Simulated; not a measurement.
# Ge2Mg4, r2SCAN: a self-consistent calculation at fixed positions

Program: an electronic-structure code (development build), plane waves with its own PAW datasets. The cell is strained, with displaced atoms. It was generated, and needn't be a real material.

## Input

Lengths are in Å, energies in eV and positions fractional. Keys for the starting density, mixing and convergence are left out.

```yaml
crystal:
  lattice:
    - [-3.192433, 6.500072, 3.330039]
    - [3.236837, 0.058071, 3.258301]
    - [3.233506, 3.239871, 0.061402]
  atoms:
    - { symbol: Ge, position: [0.983207, 0.97861, 0.005934] }
    - { symbol: Ge, position: [0.491512, 0.528247, 0.947009] }
    - { symbol: Mg, position: [0.111761, 0.365115, 0.261127] }
    - { symbol: Mg, position: [0.660587, 0.851813, 0.179253] }
    - { symbol: Mg, position: [0.364821, 0.139211, 0.727905] }
    - { symbol: Mg, position: [0.856579, 0.65011, 0.721966] }
kpoints:
  mp_grid: { grid: [3, 5, 5], shift: [0.0, 0.5, 0.0] }
magnetization:
  spin_polarized: false
scf:
  occupations: { method: fermi_dirac }
  lower_state_search: "off"
hamiltonian:
  pseudopotentials: { kind: paw }
  xc: r2scan
basis:
  ecutwfc: 500
```

## Result

- Free energy: -16312.8961 eV per cell, -2718.8160 eV per atom (its zero depends on the PAW datasets)
- Energy extrapolated to zero smearing: -16312.8926 eV per cell
- Valence electrons: 68
- k-points at the start of the run: 38
- Spin: not polarised

Electrons near each atom are the smooth valence density's integral over a sphere (radii in Å: Ge 1.40, Mg 1.40). The spheres may overlap, only waves up to 11 Å⁻¹ are summed, and the values aren't ionic charges.

| Atom | Electrons |
|---|---|
| Ge 1 | 13.13 |
| Ge 2 | 13.00 |
| Mg 3 | 8.84 |
| Mg 4 | 8.95 |
| Mg 5 | 8.82 |
| Mg 6 | 8.94 |

Long-wave Fourier components of the smooth valence density, as the integral over the cell of the density times exp(-iG·r), in electrons:

| h k l | d, Å | Re | Im |
|---|---|---|---|
| 1 0 0 | 7.506 | 1.65 | 2.85 |
| 0 1 1 | 3.916 | 2.10 | 3.61 |
| 0 1 0 | 3.883 | 0.02 | 4.26 |
| 1 0 1 | 3.868 | -0.80 | -3.01 |
| 1 1 1 | 3.788 | 20.2 | 4.10 |
| 2 0 0 | 3.753 | 16.9 | 4.11 |
| 1 -1 0 | 3.698 | 27.4 | 2.03 |
| 0 0 1 | 3.693 | 21.6 | 3.73 |
| 1 1 0 | 3.244 | -9.06 | 1.18 |
| 2 0 1 | 3.229 | -9.01 | 0.62 |
| 1 -1 -1 | 3.224 | -6.47 | 2.88 |
| 2 1 1 | 3.019 | 0.13 | 0.98 |
| 1 0 -1 | 2.946 | -2.44 | 8.98 |
| 2 -1 0 | 2.944 | -1.50 | 3.27 |

This state isn't known to be the ground state.
